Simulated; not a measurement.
# NOs3, revPBE with spin-orbit coupling: a self-consistent calculation at fixed positions

Program: an electronic-structure code (development build), plane waves with its own PAW datasets. The cell is a known structure type with other elements put in, then strained and with its atoms displaced. It was generated, and needn't be a real material.

## Input

Lengths are in Å, energies in eV and positions fractional. Keys for the starting density, mixing and convergence are left out.

```yaml
crystal:
  lattice:
    - [0.022734, 0.025048, 4.559911]
    - [2.624366, -0.001091, 0.01301]
    - [1.299041, 4.191356, -2.250135]
  atoms:
    - { symbol: "N", position: [0.981936, 0.014103, 0.002974] }
    - { symbol: Os, position: [0.489397, 0.500907, 0.992671], spin: 2, spin_axis: [0.26343, 0.84994, -0.45629] }
    - { symbol: Os, position: [0.06008, 0.245111, 0.494076], spin: 2, spin_axis: [0.26343, 0.84994, -0.45629] }
    - { symbol: Os, position: [0.556876, 0.779969, 0.483628], spin: 2, spin_axis: [0.26343, 0.84994, -0.45629] }
kpoints:
  mp_grid: { grid: [5, 7, 4], shift: [0.0, 0.0, 0.0] }
magnetization:
  noncollinear: true
  spin_orbit: true
scf:
  occupations: { method: gaussian, width: 0.1378 }
hamiltonian:
  pseudopotentials: { kind: paw_fr }
  xc: revpbe
basis:
  ecutwfc: 420
```

## Result

- Free energy: -34648.4429 eV per cell, -8662.1107 eV per atom (its zero depends on the PAW datasets)
- Energy extrapolated to zero smearing: -34648.4248 eV per cell
- Valence electrons: 53
- k-points at the start of the run: 140
- Spin: spinor wavefunctions, with every site's spin moment under 0.01 μB

Electrons near each atom are the smooth valence density's integral over a sphere (radii in Å: N 1.02, Os 1.40). The spheres may overlap, only waves up to 11 Å⁻¹ are summed, and the values aren't ionic charges.

| Atom | Electrons |
|---|---|
| N 1 | 4.42 |
| Os 2 | 15.23 |
| Os 3 | 15.27 |
| Os 4 | 15.31 |

Long-wave Fourier components of the smooth valence density, as its integral over the cell times exp(-iG·r), in electrons:

| h k l | d, Å | Re | Im |
|---|---|---|---|
| 0 0 1 | 4.204 | -7.71 | -1.18 |
| 1 0 0 | 4.027 | -7.63 | -0.54 |
| 1 0 -1 | 3.990 | -7.75 | -0.22 |
| 0 1 0 | 2.506 | -2.99 | -0.33 |
| 0 1 1 | 2.504 | -5.72 | -0.56 |
| 1 0 1 | 2.400 | -3.97 | 0.10 |
| 1 0 -2 | 2.376 | -3.75 | 1.26 |
| 1 1 0 | 2.284 | 3.27 | -10.9 |
| 2 0 -1 | 2.280 | -0.04 | 10.3 |
| 1 -1 -1 | 2.265 | 4.18 | -11.0 |
| 0 0 2 | 2.102 | 18.7 | 1.99 |
| 2 0 0 | 2.013 | 14.7 | -5.74 |
| 1 1 1 | 2.011 | 10.8 | 10.0 |
| 1 1 -1 | 2.003 | 12.0 | 8.88 |

This state isn't known to be the ground state.
